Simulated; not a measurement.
# Fe4Cu2, a composed functional: a self-consistent calculation at fixed positions

Program: an electronic-structure code (development build), plane waves with its own PAW datasets. The cell is a known structure type with other elements put in, at an estimated volume. It was generated, and needn't be a real material.

## Input

Lengths are in Å, energies in eV and positions fractional. Keys for the starting density, mixing and convergence are left out.

```yaml
crystal:
  lattice:
    - [0.0, 3.42453, 3.42453]
    - [3.42453, 0.0, 3.42453]
    - [3.42453, 3.42453, 0.0]
  atoms:
    - { symbol: Fe, position: [0.625, 0.625, 0.625], spin: 4.0 }
    - { symbol: Fe, position: [0.125, 0.625, 0.625], spin: 4.0 }
    - { symbol: Fe, position: [0.625, 0.625, 0.125], spin: 4.0 }
    - { symbol: Fe, position: [0.625, 0.125, 0.625], spin: 4.0 }
    - { symbol: Cu, position: [0.0, 0.0, 0.0], spin: 1.0 }
    - { symbol: Cu, position: [0.25, 0.25, 0.25], spin: 1.0 }
kpoints:
  mp_grid: { grid: [5, 5, 5], shift: [0, 0, 0] }
magnetization:
  spin_polarized: true
scf:
  occupations: { method: fermi_dirac }
hamiltonian:
  pseudopotentials: { kind: paw }
  xc:
    exchange: pbe
    correlation: pbe
    exx: { coeff: 0.406, omega: 0.181 }
basis:
  ecutwfc: 420
```

## Result

- Free energy: -31160.1739 eV per cell, -5193.3623 eV per atom (its zero depends on the PAW datasets)
- Energy extrapolated to zero smearing: -31160.1656 eV per cell
- Valence electrons: 102
- k-points at the start of the run: 10
- Spin: collinear
- Total spin moment of the cell: about 12.0 μB

Electrons near each atom are the smooth valence density's integral over a sphere (radii in Å: Fe 1.40, Cu 1.40). The spheres may overlap, only waves up to 11 Å⁻¹ are summed, and the values aren't ionic charges. The spin moments are the program's own, from other spheres that don't overlap.

| Atom | Electrons | Spin moment, μB |
|---|---|---|
| Fe 1 | 15.76 | 3.27 |
| Fe 2 | 15.76 | 3.27 |
| Fe 3 | 15.76 | 3.27 |
| Fe 4 | 15.89 | 2.90 |
| Cu 5 | 18.46 | -0.06 |
| Cu 6 | 18.46 | -0.06 |

Long-wave Fourier components of the smooth valence density, as its integral over the cell times exp(-iG·r), in electrons:

| h k l | d, Å | Re | Im |
|---|---|---|---|
| 0 0 1 | 3.954 | -2.21 | 2.21 |
| 0 1 0 | 3.954 | -2.11 | 2.11 |
| 1 0 0 | 3.954 | -2.21 | 2.21 |
| 1 1 1 | 3.954 | -2.21 | -2.21 |
| 0 1 1 | 3.425 | 0.00 | 0.08 |
| 1 0 1 | 3.425 | 0.00 | -0.08 |
| 1 1 0 | 3.425 | 0.00 | 0.08 |
| 0 1 -1 | 2.421 | 26.4 | 0.00 |
| 1 0 -1 | 2.421 | 26.5 | 0.00 |
| 1 1 2 | 2.421 | 26.5 | 0.00 |
| 1 2 1 | 2.421 | 26.4 | 0.00 |
| 1 -1 0 | 2.421 | 26.4 | 0.00 |
| 2 1 1 | 2.421 | 26.5 | 0.00 |
| 0 1 2 | 2.065 | 23.8 | 23.8 |

This state isn't known to be the ground state.
